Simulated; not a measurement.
# CaMg2Sb2, r2SCAN: a self-consistent calculation at fixed positions

Program: an electronic-structure code (development build), plane waves with its own PAW datasets. The cell is strained, with displaced atoms. It was generated, and needn't be a real material.

## Input

Lengths are in Å, energies in eV and positions fractional. Keys for the starting density, mixing and convergence are left out.

```yaml
crystal:
  lattice:
    - [4.707987, 0.011818, 0.015858]
    - [-2.343759, 4.083409, 0.071751]
    - [0.025795, 0.149659, 7.779992]
  atoms:
    - { symbol: Ca, position: [0.005897, 0.983339, 0.985678] }
    - { symbol: Mg, position: [0.350611, 0.674965, 0.655326] }
    - { symbol: Mg, position: [0.679064, 0.32817, 0.361927] }
    - { symbol: Sb, position: [0.335473, 0.656269, 0.249635] }
    - { symbol: Sb, position: [0.688132, 0.339075, 0.743868] }
kpoints:
  mp_grid: { grid: [5, 5, 3], shift: [0.0, 0.5, 0.0] }
magnetization:
  spin_polarized: false
scf:
  occupations: { method: fermi_dirac }
  lower_state_search: "off"
hamiltonian:
  pseudopotentials: { kind: paw }
  xc: r2scan
basis:
  ecutwfc: 500
```

## Result

- Free energy: -18676.9971 eV per cell, -3735.3994 eV per atom (its zero depends on the PAW datasets)
- Energy extrapolated to zero smearing: -18676.9970 eV per cell
- Valence electrons: 60
- k-points at the start of the run: 38
- Spin: not polarised

Electrons near each atom are the smooth valence density's integral over a sphere (radii in Å: Ca 1.40, Mg 1.40, Sb 1.40). The spheres may overlap, only waves up to 11 Å⁻¹ are summed, and the values aren't ionic charges.

| Atom | Electrons |
|---|---|
| Ca 1 | 8.30 |
| Mg 2 | 8.85 |
| Mg 3 | 8.83 |
| Sb 4 | 13.25 |
| Sb 5 | 13.31 |

Long-wave Fourier components of the smooth valence density, as the integral over the cell of the density times exp(-iG·r), in electrons:

| h k l | d, Å | Re | Im |
|---|---|---|---|
| 0 0 1 | 7.776 | -2.88 | 1.33 |
| 1 0 0 | 4.088 | -11.2 | 1.25 |
| 0 1 0 | 4.087 | -12.6 | 0.61 |
| 1 -1 0 | 4.071 | -12.8 | 0.71 |
| 0 0 2 | 3.888 | -19.2 | 0.79 |
| 0 1 1 | 3.677 | 17.5 | 2.28 |
| 1 0 1 | 3.656 | 2.97 | -0.90 |
| 1 -1 -1 | 3.627 | 3.83 | 0.01 |
| 1 -1 1 | 3.587 | 18.7 | -0.80 |
| 1 0 -1 | 3.582 | 19.0 | -2.31 |
| 0 1 -1 | 3.561 | 4.25 | 0.87 |
| 0 1 2 | 2.873 | 27.4 | 0.42 |
| 1 0 2 | 2.853 | 4.13 | 2.40 |
| 1 -1 -2 | 2.831 | 4.74 | -3.09 |

This state isn't known to be the ground state.
